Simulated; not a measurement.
# Pb2BaAl2, PBE: a self-consistent calculation at fixed positions

Program: an electronic-structure code (development build), plane waves with its own PAW datasets. The cell is a known structure type with other elements put in, then strained and with its atoms displaced. It was generated, and needn't be a real material.

## Input

Lengths are in Å, energies in eV and positions fractional. Keys for the starting density, mixing and convergence are left out.

```yaml
crystal:
  lattice:
    - [-0.115314, 4.58503, -0.030247]
    - [4.650075, -0.115314, 0.003038]
    - [2.262497, 2.283473, -7.340563]
  atoms:
    - { symbol: Pb, position: [0.37345, 0.381517, 0.275299] }
    - { symbol: Pb, position: [0.638353, 0.640824, 0.743571] }
    - { symbol: Ba, position: [0.021497, 0.04765, 0.984908] }
    - { symbol: Al, position: [0.779518, 0.26474, 0.510533] }
    - { symbol: Al, position: [0.212219, 0.737978, 0.505658] }
kpoints:
  mp_grid: { grid: [4, 4, 3], shift: [0.5, 0.0, 0.5] }
magnetization:
  spin_polarized: false
scf:
  occupations: { method: fermi_dirac, width: 0.0222 }
  lower_state_search: "off"
hamiltonian:
  pseudopotentials: { kind: paw }
  xc: pbe
basis:
  ecutwfc: 420
```

## Result

- Free energy: -30837.8692 eV per cell, -6167.5738 eV per atom (its zero depends on the PAW datasets)
- Energy extrapolated to zero smearing: -30837.8666 eV per cell
- Valence electrons: 44
- k-points at the start of the run: 24
- Spin: not polarised

Electrons near each atom are the smooth valence density's integral over a sphere (radii in Å: Pb 1.40, Ba 1.40, Al 1.40). The spheres may overlap, only waves up to 11 Å⁻¹ are summed, and the values aren't ionic charges.

| Atom | Electrons |
|---|---|
| Pb 1 | 12.16 |
| Pb 2 | 12.19 |
| Ba 3 | 7.32 |
| Al 4 | 1.90 |
| Al 5 | 1.92 |

Long-wave Fourier components of the smooth valence density, as its integral over the cell times exp(-iG·r), in electrons:

| h k l | d, Å | Re | Im |
|---|---|---|---|
| 0 0 1 | 7.327 | 0.90 | 1.15 |
| 0 1 0 | 4.429 | -8.90 | -0.70 |
| 0 1 1 | 4.427 | -7.54 | 0.56 |
| 1 0 1 | 4.388 | -8.61 | 1.10 |
| 1 0 0 | 4.356 | -7.59 | -0.24 |
| 0 0 2 | 3.663 | -11.2 | 2.81 |
| 0 1 -1 | 3.368 | 17.1 | -1.72 |
| 0 1 2 | 3.365 | 17.3 | -3.00 |
| 1 0 2 | 3.363 | 17.8 | -1.91 |
| 1 -1 0 | 3.346 | 19.3 | 1.17 |
| 1 0 -1 | 3.319 | 16.9 | -0.64 |
| 1 1 1 | 3.183 | 18.1 | -3.84 |
| 1 -1 1 | 3.056 | 3.20 | 0.91 |
| 1 -1 -1 | 3.032 | 2.72 | 0.17 |

This state isn't known to be the ground state.
